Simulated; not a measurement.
# S3, r2SCAN0: a self-consistent calculation at fixed positions

Program: an electronic-structure code (development build), plane waves with its own PAW datasets. The cell is a known structure type with other elements put in, at an estimated volume. It was generated, and needn't be a real material.

## Input

Lengths are in Å, energies in eV and positions fractional. Keys for the starting density, mixing and convergence are left out.

```yaml
crystal:
  lattice:
    - [4.030963, 0.0, 0.0]
    - [-2.015482, 3.490918, 0.0]
    - [0.0, 0.0, 4.575439]
  atoms:
    - { symbol: S, position: [0.2254, 0.0, 0.33333] }
    - { symbol: S, position: [0.0, 0.2254, 0.66666] }
    - { symbol: S, position: [0.7746, 0.7746, 0.0] }
kpoints:
  mp_grid: { grid: [3, 3, 3], shift: [0, 0, 0] }
magnetization:
  spin_polarized: false
scf:
  occupations: { method: fermi_dirac }
hamiltonian:
  pseudopotentials: { kind: paw }
  xc: r2scan0
basis:
  ecutwfc: 500
```

## Result

The hybrid ran on the mesh above. Its free energy and density were then corrected to a 5×5×4 mesh, by adding the change that an r2SCAN run showed between the two meshes.

- Free energy: -2715.9472 eV per cell, -905.3157 eV per atom (its zero depends on the PAW datasets)
- Valence electrons: 18
- k-points at the start of the run: 7
- Spin: not polarised

Electrons near each atom are the smooth valence density's integral over a sphere (radii in Å: S 1.32). The spheres may overlap, only waves up to 11 Å⁻¹ are summed, and the values aren't ionic charges.

| Atom | Electrons |
|---|---|
| S 1 | 5.26 |
| S 2 | 5.26 |
| S 3 | 5.26 |

Long-wave Fourier components of the smooth valence density, as its integral over the cell times exp(-iG·r), in electrons:

| h k l | d, Å | Re | Im |
|---|---|---|---|
| 1 0 0 | 3.491 | 4.04 | 0.00 |
| 1 -1 0 | 3.491 | 4.04 | 0.00 |
| 0 1 0 | 3.491 | 4.04 | 0.00 |
| 0 1 1 | 2.775 | 0.88 | 1.53 |
| 0 1 -1 | 2.775 | -2.79 | 4.83 |
| 1 0 1 | 2.775 | -2.79 | 4.83 |
| 1 0 -1 | 2.775 | 0.88 | 1.53 |
| 1 -1 1 | 2.775 | -1.76 | 0.00 |
| 1 -1 -1 | 2.775 | 5.58 | 0.00 |
| 2 -1 0 | 2.015 | -0.58 | 1.13 |
| 1 1 0 | 2.015 | -0.58 | -1.13 |
| 1 -2 0 | 2.015 | -0.58 | -1.13 |
| 0 1 2 | 1.913 | -0.89 | 1.54 |
| 0 1 -2 | 1.913 | 0.40 | 0.69 |

This state isn't known to be the ground state.
